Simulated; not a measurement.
# K2H2, a composed functional: a self-consistent calculation at fixed positions

Program: an electronic-structure code (development build), plane waves with its own PAW datasets. The cell is strained, with displaced atoms. It was generated, and needn't be a real material.

## Input

Lengths are in Å, energies in eV and positions fractional. Keys for the starting density, mixing and convergence are left out.

```yaml
crystal:
  lattice:
    - [-2.792906, 5.666199, 2.986705]
    - [3.007142, 0.136805, 2.92733]
    - [3.108773, 2.973446, 0.035174]
  atoms:
    - { symbol: K, position: [0.013167, 0.026207, 0.992074] }
    - { symbol: K, position: [0.513972, 0.453146, 0.027522] }
    - { symbol: H, position: [0.224857, 0.644602, 0.505554] }
    - { symbol: H, position: [0.724981, 0.219878, 0.530592] }
kpoints:
  mp_grid: { grid: [2, 3, 3], shift: [0, 0, 0] }
magnetization:
  spin_polarized: false
scf:
  occupations: { method: fermi_dirac }
hamiltonian:
  pseudopotentials: { kind: paw }
  xc: { preset: r2scan0, exx: 0.267 }
basis:
  ecutwfc: 500
```

## Result

The hybrid ran on the mesh above. Its free energy and density were then corrected to a 3×5×5 mesh, by adding the change that an r2SCAN run showed between the two meshes.

- Free energy: -3117.6235 eV per cell, -779.4059 eV per atom (its zero depends on the PAW datasets)
- Valence electrons: 20
- k-points at the start of the run: 10
- Spin: not polarised

Electrons near each atom are the smooth valence density's integral over a sphere (radii in Å: K 1.40, H 0.66). The spheres may overlap, only waves up to 11 Å⁻¹ are summed, and the values aren't ionic charges.

| Atom | Electrons |
|---|---|
| K 1 | 7.83 |
| K 2 | 7.82 |
| H 3 | 0.61 |
| H 4 | 0.60 |

Long-wave Fourier components of the smooth valence density, as its integral over the cell times exp(-iG·r), in electrons:

| h k l | d, Å | Re | Im |
|---|---|---|---|
| 1 0 0 | 6.653 | 0.00 | 0.04 |
| 0 1 1 | 3.675 | 0.62 | -1.20 |
| 1 0 1 | 3.518 | 0.02 | 1.28 |
| 1 1 1 | 3.491 | 9.63 | -1.76 |
| 0 1 0 | 3.484 | -0.25 | -2.75 |
| 0 0 1 | 3.435 | 9.27 | -0.48 |
| 2 0 0 | 3.326 | 9.09 | -2.43 |
| 1 -1 0 | 3.280 | 8.77 | -1.11 |
| 1 -1 -1 | 2.999 | 11.6 | -1.15 |
| 1 1 0 | 2.924 | 11.0 | 0.72 |
| 2 0 1 | 2.863 | 11.0 | -1.89 |
| 1 0 -1 | 2.732 | 0.09 | -0.95 |
| 2 1 1 | 2.719 | -0.54 | -1.28 |
| 2 -1 0 | 2.593 | 0.79 | 1.95 |

This state isn't known to be the ground state.
